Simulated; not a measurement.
# Li3ClO, PBE: a self-consistent calculation at fixed positions

Program: an electronic-structure code (development build), plane waves with its own PAW datasets. The cell is a known structure type with other elements put in, then strained and with its atoms displaced. It was generated, and needn't be a real material.

## Input

Lengths are in Å, energies in eV and positions fractional. Keys for the starting density, mixing and convergence are left out.

```yaml
crystal:
  lattice:
    - [4.006153, -0.039818, -0.025498]
    - [-0.039818, 4.041126, -0.035461]
    - [-0.025498, -0.035461, 3.820845]
  atoms:
    - { symbol: Li, position: [0.491022, 0.981401, 0.99241] }
    - { symbol: Li, position: [0.967422, 0.422274, 0.945913] }
    - { symbol: Li, position: [0.987719, 0.022858, 0.45501] }
    - { symbol: Cl, position: [0.519644, 0.523062, 0.522822] }
    - { symbol: O, position: [0.06528, 0.992422, 0.028818] }
kpoints:
  mp_grid: { grid: [5, 5, 5], shift: [0.5, 0.0, 0.5] }
magnetization:
  spin_polarized: false
scf:
  occupations: { method: fermi_dirac }
  lower_state_search: "off"
hamiltonian:
  pseudopotentials: { kind: paw }
  xc: pbe
basis:
  ecutwfc: 420
```

## Result

- Free energy: -2266.8837 eV per cell, -453.3767 eV per atom (its zero depends on the PAW datasets)
- Energy extrapolated to zero smearing: -2266.8837 eV per cell
- Valence electrons: 22
- k-points at the start of the run: 63
- Spin: not polarised

Electrons near each atom are the smooth valence density's integral over a sphere (radii in Å: Li 1.40, Cl 1.28, O 0.95). The spheres may overlap, only waves up to 11 Å⁻¹ are summed, and the values aren't ionic charges.

| Atom | Electrons |
|---|---|
| Li 1 | 3.53 |
| Li 2 | 3.24 |
| Li 3 | 3.75 |
| Cl 4 | 6.25 |
| O 5 | 5.72 |

Long-wave Fourier components of the smooth valence density, as its integral over the cell times exp(-iG·r), in electrons:

| h k l | d, Å | Re | Im |
|---|---|---|---|
| 0 1 0 | 4.040 | 2.98 | -0.10 |
| 1 0 0 | 4.005 | 2.28 | -1.09 |
| 0 0 1 | 3.820 | 2.71 | -0.08 |
| 1 -1 0 | 2.873 | 5.65 | -0.93 |
| 1 1 0 | 2.816 | 5.92 | -4.06 |
| 0 1 -1 | 2.801 | 5.92 | 1.61 |
| 1 0 -1 | 2.783 | 5.71 | -0.82 |
| 0 1 1 | 2.751 | 6.09 | -2.76 |
| 1 0 1 | 2.746 | 4.67 | -3.18 |
| 1 -1 1 | 2.300 | -3.84 | -2.73 |
| 1 -1 -1 | 2.292 | -3.14 | -0.06 |
| 1 1 -1 | 2.291 | -3.19 | -0.61 |
| 1 1 1 | 2.243 | -2.76 | -3.12 |
| 0 2 0 | 2.020 | 8.17 | 1.02 |

This state isn't known to be the ground state.
